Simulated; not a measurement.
# Li8H8Rh2, r2SCAN: a self-consistent calculation at fixed positions

Program: an electronic-structure code (development build), plane waves with its own PAW datasets. The cell is a crystal's, with a point defect. It was generated, and needn't be a real material.

## Input

Lengths are in Å, energies in eV and positions fractional. Keys for the starting density, mixing and convergence are left out.

```yaml
crystal:
  lattice:
    - [-6.637723, 0.126795, 4.343397]
    - [3.226092, -3.100346, 1.93105]
    - [3.209025, 3.193007, 2.100138]
  atoms:
    - { symbol: Li, position: [0.293278, 0.469409, 0.8895] }
    - { symbol: Li, position: [0.792707, 0.992533, 0.397057] }
    - { symbol: H, position: [0.10616, 0.513596, 0.246611] }
    - { symbol: Li, position: [0.586463, 0.03775, 0.744611] }
    - { symbol: Li, position: [0.178545, 0.000375, 0.594284] }
    - { symbol: Li, position: [0.691462, 0.513574, 0.091427] }
    - { symbol: Li, position: [0.396523, 0.996893, 0.213243] }
    - { symbol: Li, position: [0.909516, 0.495782, 0.684855] }
    - { symbol: H, position: [0.469724, 0.275949, 0.817097] }
    - { symbol: H, position: [0.952793, 0.752994, 0.339096] }
    - { symbol: H, position: [0.143134, 0.828904, 0.893183] }
    - { symbol: H, position: [0.637685, 0.279314, 0.405927] }
    - { symbol: H, position: [0.015631, 0.248843, 0.667028] }
    - { symbol: H, position: [0.548874, 0.785583, 0.173221] }
    - { symbol: Li, position: [0.361178, 0.707768, 0.59774] }
    - { symbol: H, position: [0.878734, 0.195413, 0.0958] }
    - { symbol: Rh, position: [0.01254, 0.015299, 0.989663] }
    - { symbol: Rh, position: [0.529316, 0.495041, 0.518767] }
kpoints:
  mp_grid: { grid: [3, 4, 4], shift: [0.0, 0.0, 0.5] }
magnetization:
  spin_polarized: false
scf:
  occupations: { method: cold, width: 0.1581 }
  lower_state_search: "off"
hamiltonian:
  pseudopotentials: { kind: paw }
  xc: r2scan
total_charge: -1
basis:
  ecutwfc: 500
```

## Result

- Free energy: -14594.4200 eV per cell, -810.8011 eV per atom (its zero depends on the PAW datasets)
- Energy extrapolated to zero smearing: -14594.4187 eV per cell
- Valence electrons: 67
- k-points at the start of the run: 24
- Spin: not polarised

Electrons near each atom are the smooth valence density's integral over a sphere (radii in Å: Li 1.40, H 0.66, Rh 1.40). The spheres may overlap, only waves up to 11 Å⁻¹ are summed, and the values aren't ionic charges.

| Atom | Electrons |
|---|---|
| Li 1 | 2.85 |
| Li 2 | 2.91 |
| H 3 | 0.52 |
| Li 4 | 3.07 |
| Li 5 | 3.01 |
| Li 6 | 2.85 |
| Li 7 | 2.86 |
| Li 8 | 2.88 |
| H 9 | 0.68 |
| H 10 | 0.64 |
| H 11 | 0.68 |
| H 12 | 0.69 |
| H 13 | 0.68 |
| H 14 | 0.64 |
| Li 15 | 3.53 |
| H 16 | 0.65 |
| Rh 17 | 16.29 |
| Rh 18 | 16.47 |

Long-wave Fourier components of the smooth valence density, as its integral over the cell times exp(-iG·r), in electrons:

| h k l | d, Å | Re | Im |
|---|---|---|---|
| 1 0 0 | 7.198 | -2.06 | 1.25 |
| 0 0 1 | 4.745 | -1.97 | 5.00 |
| 0 1 0 | 4.551 | 1.31 | -1.01 |
| 1 -1 0 | 4.537 | 22.7 | -2.66 |
| 1 0 -1 | 4.521 | 21.5 | -3.44 |
| 1 -1 -1 | 3.788 | 2.17 | 1.16 |
| 2 0 0 | 3.599 | 22.0 | -4.69 |
| 1 0 1 | 3.568 | 24.8 | -3.32 |
| 0 1 1 | 3.446 | 20.9 | -4.27 |
| 1 1 0 | 3.398 | 23.3 | -4.69 |
| 2 -1 0 | 3.381 | 2.78 | 2.88 |
| 2 0 -1 | 3.297 | -0.77 | -2.04 |
| 2 -1 -1 | 3.265 | 16.7 | -3.57 |
| 0 1 -1 | 3.143 | 16.9 | 0.34 |

This state isn't known to be the ground state.
